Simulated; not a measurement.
# Rb2MnC6, a composed functional: a self-consistent calculation at fixed positions

Program: an electronic-structure code (development build), plane waves with its own PAW datasets. The cell is a known structure type with other elements put in, at an estimated volume. It was generated, and needn't be a real material.

## Input

Lengths are in Å, energies in eV and positions fractional. Keys for the starting density, mixing and convergence are left out.

```yaml
crystal:
  lattice:
    - [0.0, 4.07506, 4.07506]
    - [4.07506, 0.0, 4.07506]
    - [4.07506, 4.07506, 0.0]
  atoms:
    - { symbol: Rb, position: [0.25, 0.25, 0.25] }
    - { symbol: Rb, position: [0.75, 0.75, 0.75] }
    - { symbol: Mn, position: [0.0, 0.0, 0.0] }
    - { symbol: C, position: [0.795, 0.205, 0.205] }
    - { symbol: C, position: [0.205, 0.795, 0.205] }
    - { symbol: C, position: [0.205, 0.795, 0.795] }
    - { symbol: C, position: [0.795, 0.205, 0.795] }
    - { symbol: C, position: [0.205, 0.205, 0.795] }
    - { symbol: C, position: [0.795, 0.795, 0.205] }
kpoints:
  mp_grid: { grid: [4, 4, 4], shift: [0.0, 0.0, 0.0] }
magnetization:
  spin_polarized: false
scf:
  occupations: { method: fermi_dirac }
  lower_state_search: "off"
hamiltonian:
  pseudopotentials: { kind: paw }
  xc: { exchange: r2scan, correlation: pbe }
basis:
  ecutwfc: 500
```

## Result

- Free energy: -11940.6172 eV per cell, -1326.7352 eV per atom (its zero depends on the PAW datasets)
- Energy extrapolated to zero smearing: -11940.5307 eV per cell
- Valence electrons: 57
- k-points at the start of the run: 8
- Spin: not polarised

Electrons near each atom are the smooth valence density's integral over a sphere (radii in Å: Rb 1.40, Mn 1.40, C 1.06). The spheres may overlap, only waves up to 11 Å⁻¹ are summed, and the values aren't ionic charges.

| Atom | Electrons |
|---|---|
| Rb 1 | 7.58 |
| Rb 2 | 7.58 |
| Mn 3 | 18.77 |
| C 4 | 3.62 |
| C 5 | 3.62 |
| C 6 | 3.62 |
| C 7 | 3.62 |
| C 8 | 3.62 |
| C 9 | 3.62 |

Long-wave Fourier components of the smooth valence density, as its integral over the cell times exp(-iG·r), in electrons:

| h k l | d, Å | Re | Im |
|---|---|---|---|
| 0 0 1 | 4.705 | 17.7 | 0.00 |
| 0 1 0 | 4.705 | 17.7 | 0.00 |
| 1 0 0 | 4.705 | 17.7 | 0.00 |
| 1 1 1 | 4.705 | 17.7 | 0.00 |
| 0 1 1 | 4.075 | 7.61 | 0.00 |
| 1 0 1 | 4.075 | 7.61 | 0.00 |
| 1 1 0 | 4.075 | 7.61 | 0.00 |
| 1 2 1 | 2.881 | 15.1 | 0.00 |
| 2 1 1 | 2.881 | 15.1 | 0.00 |
| 0 1 -1 | 2.881 | 15.1 | 0.00 |
| 1 0 -1 | 2.881 | 15.1 | 0.00 |
| 1 1 2 | 2.881 | 15.1 | 0.00 |
| 1 -1 0 | 2.881 | 15.1 | 0.00 |
| 0 1 2 | 2.457 | 8.42 | 0.00 |

This state isn't known to be the ground state.
